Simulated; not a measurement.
# O8W2CuLi2, a composed functional: a self-consistent calculation at fixed positions

Program: an electronic-structure code (development build), plane waves with its own PAW datasets. The cell is disordered. It was generated, and needn't be a real material.

## Input

Lengths are in Å, energies in eV and positions fractional. Keys for the starting density, mixing and convergence are left out.

```yaml
crystal:
  lattice:
    - [4.443464, 0.056135, 0.283297]
    - [-0.036739, 5.763883, 0.209891]
    - [1.115087, 0.042484, 6.040338]
  atoms:
    - { symbol: O, position: [0.648019, 0.831023, 0.920258] }
    - { symbol: O, position: [0.83037, 0.957811, 0.53107] }
    - { symbol: W, position: [0.401837, 0.172196, 0.09682] }
    - { symbol: W, position: [0.083404, 0.599209, 0.605089] }
    - { symbol: Cu, position: [0.096735, 0.624066, 0.098297] }
    - { symbol: O, position: [0.558537, 0.741891, 0.671227] }
    - { symbol: O, position: [0.507905, 0.935471, 0.407667] }
    - { symbol: Li, position: [0.996693, 0.102034, 0.822979] }
    - { symbol: Li, position: [0.586532, 0.289211, 0.605978] }
    - { symbol: O, position: [0.176039, 0.208536, 0.480812] }
    - { symbol: O, position: [0.60198, 0.638857, 0.348416] }
    - { symbol: O, position: [0.897487, 0.967692, 0.214306] }
    - { symbol: O, position: [0.667408, 0.535907, 0.994224] }
kpoints:
  mp_grid: { grid: [4, 3, 3], shift: [0.5, 0.5, 0.0] }
magnetization:
  spin_polarized: false
scf:
  occupations: { method: fermi_dirac, width: 0.011 }
  lower_state_search: "off"
hamiltonian:
  pseudopotentials: { kind: paw }
  xc: { exchange: r2scan, correlation: pbe }
basis:
  ecutwfc: 500
```

## Result

- Free energy: -32346.1352 eV per cell, -2488.1642 eV per atom (its zero depends on the PAW datasets)
- Energy extrapolated to zero smearing: -32346.1332 eV per cell
- Valence electrons: 101
- k-points at the start of the run: 18
- Spin: not polarised

Electrons near each atom are the smooth valence density's integral over a sphere (radii in Å: O 0.95, W 1.40, Cu 1.40, Li 1.40). The spheres may overlap, only waves up to 11 Å⁻¹ are summed, and the values aren't ionic charges.

| Atom | Electrons |
|---|---|
| O 1 | 5.44 |
| O 2 | 5.43 |
| W 3 | 11.73 |
| W 4 | 11.74 |
| Cu 5 | 18.12 |
| O 6 | 5.45 |
| O 7 | 5.40 |
| Li 8 | 2.92 |
| Li 9 | 2.74 |
| O 10 | 5.50 |
| O 11 | 5.39 |
| O 12 | 5.44 |
| O 13 | 5.45 |

Long-wave Fourier components of the smooth valence density, as its integral over the cell times exp(-iG·r), in electrons:

| h k l | d, Å | Re | Im |
|---|---|---|---|
| 0 0 1 | 5.952 | 4.12 | -10.8 |
| 0 1 0 | 5.763 | -4.25 | 20.0 |
| 1 0 0 | 4.319 | 3.74 | -2.19 |
| 0 1 1 | 4.227 | -9.40 | -0.99 |
| 0 1 -1 | 4.059 | -6.97 | 4.20 |
| 1 0 1 | 3.988 | -5.30 | -4.07 |
| 1 -1 0 | 3.458 | -1.65 | 2.31 |
| 1 1 0 | 3.453 | -18.7 | 15.6 |
| 1 1 1 | 3.319 | 6.71 | 10.6 |
| 1 -1 1 | 3.240 | -13.5 | -11.9 |
| 1 0 -1 | 3.150 | 6.89 | -0.96 |
| 0 0 2 | 2.976 | 17.3 | -21.6 |
| 0 2 0 | 2.881 | 1.16 | -25.7 |
| 1 -1 -1 | 2.791 | 0.60 | -13.8 |

This state isn't known to be the ground state.
